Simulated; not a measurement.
# Na8Sn8, PBE: a self-consistent calculation at fixed positions

Program: an electronic-structure code (development build), plane waves with its own PAW datasets. The cell is a slab in vacuum. It was generated, and needn't be a real material.

## Input

Lengths are in Å, energies in eV and positions fractional. Keys for the starting density, mixing and convergence are left out.

```yaml
crystal:
  lattice:
    - [12.883308, 0.0, 0.0]
    - [-0.541889, -6.834301, 0.0]
    - [0.0, 0.0, 12.777984]
  atoms:
    - { symbol: Na, position: [0.822655, 0.906147, 0.257807] }
    - { symbol: Na, position: [0.059049, 0.644002, 0.393156] }
    - { symbol: Na, position: [0.375845, 0.116733, 0.080048] }
    - { symbol: Na, position: [0.365955, 0.415445, 0.344595] }
    - { symbol: Na, position: [0.086025, 0.183686, 0.267676] }
    - { symbol: Na, position: [0.669119, 0.362581, 0.227513] }
    - { symbol: Na, position: [0.077515, 0.800783, 0.059165] }
    - { symbol: Na, position: [0.515111, 0.672121, 0.105418] }
    - { symbol: Sn, position: [0.712182, 0.036527, 0.027675] }
    - { symbol: Sn, position: [0.906807, 0.513189, 0.211075] }
    - { symbol: Sn, position: [0.472564, 0.016917, 0.301997] }
    - { symbol: Sn, position: [0.281573, 0.524921, 0.136574] }
    - { symbol: Sn, position: [0.925853, 0.185797, 0.046013] }
    - { symbol: Sn, position: [0.845945, 0.35202, 0.398464] }
    - { symbol: Sn, position: [0.254771, 0.804417, 0.270055] }
    - { symbol: Sn, position: [0.60173, 0.705377, 0.36341] }
kpoints:
  mp_grid: { grid: [2, 3, 1], shift: [0.5, 0.0, 0.0] }
magnetization:
  spin_polarized: false
scf:
  occupations: { method: fermi_dirac }
  lower_state_search: "off"
hamiltonian:
  pseudopotentials: { kind: paw }
  xc: pbe
basis:
  ecutwfc: 420
```

## Result

- Free energy: -60081.3004 eV per cell, -3755.0813 eV per atom (its zero depends on the PAW datasets)
- Energy extrapolated to zero smearing: -60081.1119 eV per cell
- Valence electrons: 184
- k-points at the start of the run: 3
- Spin: not polarised

Electrons near each atom are the smooth valence density's integral over a sphere (radii in Å: Na 1.40, Sn 1.40). The spheres may overlap, only waves up to 11 Å⁻¹ are summed, and the values aren't ionic charges.

| Atom | Electrons |
|---|---|
| Na 1 | 8.23 |
| Na 2 | 8.24 |
| Na 3 | 8.18 |
| Na 4 | 8.24 |
| Na 5 | 8.19 |
| Na 6 | 8.27 |
| Na 7 | 8.16 |
| Na 8 | 8.21 |
| Sn 9 | 12.08 |
| Sn 10 | 12.23 |
| Sn 11 | 12.14 |
| Sn 12 | 12.27 |
| Sn 13 | 12.12 |
| Sn 14 | 12.15 |
| Sn 15 | 12.26 |
| Sn 16 | 12.10 |

Long-wave Fourier components of the smooth valence density, as the integral over the cell of the density times exp(-iG·r), in electrons:

| h k l | d, Å | Re | Im |
|---|---|---|---|
| 1 0 0 | 12.843 | 2.77 | 8.95 |
| 0 0 1 | 12.778 | 23.4 | -126 |
| 1 0 1 | 9.058 | 2.61 | 1.79 |
| 1 0 -1 | 9.058 | 6.87 | -4.12 |
| 0 1 0 | 6.834 | -4.65 | 3.67 |
| 2 0 0 | 6.421 | 0.60 | 19.6 |
| 0 0 2 | 6.389 | -23.8 | 0.78 |
| 1 -1 0 | 6.241 | -26.7 | 17.7 |
| 0 1 1 | 6.027 | 27.8 | 3.76 |
| 0 1 -1 | 6.027 | 11.7 | -19.0 |
| 1 1 0 | 5.845 | 7.41 | -6.16 |
| 2 0 1 | 5.738 | 9.58 | 6.02 |
| 2 0 -1 | 5.738 | -19.6 | 4.92 |
| 1 0 2 | 5.720 | -1.65 | 8.05 |

This state isn't known to be the ground state.
